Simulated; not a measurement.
# K2NaF6MoMg2Sb2Ba, r2SCAN: a self-consistent calculation at fixed positions

Program: an electronic-structure code (development build), plane waves with its own PAW datasets. The cell is a stack of two films. It was generated, and needn't be a real material.

## Input

Lengths are in Å, energies in eV and positions fractional. Keys for the starting density, mixing and convergence are left out.

```yaml
crystal:
  lattice:
    - [5.20481, 0.071036, -0.016857]
    - [2.663924, 4.663962, -0.022567]
    - [-0.041049, -0.039756, 12.609928]
  atoms:
    - { symbol: K, position: [0.931652, 0.224903, 0.171086] }
    - { symbol: K, position: [0.590251, 0.892856, 0.401543] }
    - { symbol: Na, position: [0.266879, 0.553804, 0.28765] }
    - { symbol: F, position: [0.44336, 0.208486, 0.173733] }
    - { symbol: F, position: [0.919134, 0.73364, 0.166175] }
    - { symbol: F, position: [0.103818, 0.902693, 0.409386] }
    - { symbol: F, position: [0.612566, 0.384307, 0.411378] }
    - { symbol: F, position: [0.086844, 0.382798, 0.410857] }
    - { symbol: F, position: [0.447419, 0.718415, 0.16718] }
    - { symbol: Mo, position: [0.610075, 0.883387, 0.057019] }
    - { symbol: Mg, position: [0.963182, 0.370195, 0.557675] }
    - { symbol: Mg, position: [0.296359, 0.710616, 0.916794] }
    - { symbol: Sb, position: [0.962023, 0.370669, 0.864501] }
    - { symbol: Sb, position: [0.28616, 0.711436, 0.610436] }
    - { symbol: Ba, position: [0.61859, 0.042009, 0.738819] }
kpoints:
  mp_grid: { grid: [4, 4, 2], shift: [0.0, 0.5, 0.0] }
magnetization:
  spin_polarized: false
scf:
  occupations: { method: fermi_dirac }
  lower_state_search: "off"
hamiltonian:
  pseudopotentials: { kind: paw }
  xc: r2scan
basis:
  ecutwfc: 500
```

## Result

- Free energy: -37222.8079 eV per cell, -2481.5205 eV per atom (its zero depends on the PAW datasets)
- Energy extrapolated to zero smearing: -37222.6629 eV per cell
- Valence electrons: 143
- k-points at the start of the run: 16
- Spin: not polarised

Electrons near each atom are the smooth valence density's integral over a sphere (radii in Å: K 1.40, Na 1.40, F 0.96, Mo 1.40, Mg 1.40, Sb 1.40, Ba 1.40). The spheres may overlap, only waves up to 11 Å⁻¹ are summed, and the values aren't ionic charges.

| Atom | Electrons |
|---|---|
| K 1 | 7.88 |
| K 2 | 7.90 |
| Na 3 | 8.63 |
| F 4 | 6.74 |
| F 5 | 6.76 |
| F 6 | 6.68 |
| F 7 | 6.69 |
| F 8 | 6.75 |
| F 9 | 6.74 |
| Mo 10 | 12.49 |
| Mg 11 | 8.86 |
| Mg 12 | 8.78 |
| Sb 13 | 13.08 |
| Sb 14 | 13.03 |
| Ba 15 | 7.41 |

Long-wave Fourier components of the smooth valence density, as its integral over the cell times exp(-iG·r), in electrons:

| h k l | d, Å | Re | Im |
|---|---|---|---|
| 0 0 1 | 12.610 | -2.93 | -17.5 |
| 0 0 2 | 6.305 | 2.61 | -0.84 |
| 0 1 0 | 4.627 | -10.6 | 11.9 |
| 1 1 0 | 4.589 | -0.78 | -8.76 |
| 1 0 0 | 4.484 | 0.87 | -9.52 |
| 0 1 -1 | 4.352 | 5.44 | 7.78 |
| 0 1 1 | 4.335 | 11.5 | 3.26 |
| 1 1 -1 | 4.324 | -22.3 | -5.15 |
| 1 1 1 | 4.300 | -1.91 | 2.15 |
| 1 0 -1 | 4.229 | -8.44 | 1.40 |
| 1 0 1 | 4.222 | -6.29 | 17.9 |
| 0 0 3 | 4.203 | -17.6 | -1.28 |
| 0 1 -2 | 3.741 | -9.96 | 16.6 |
| 1 1 -2 | 3.725 | -6.44 | -16.8 |

This state isn't known to be the ground state.
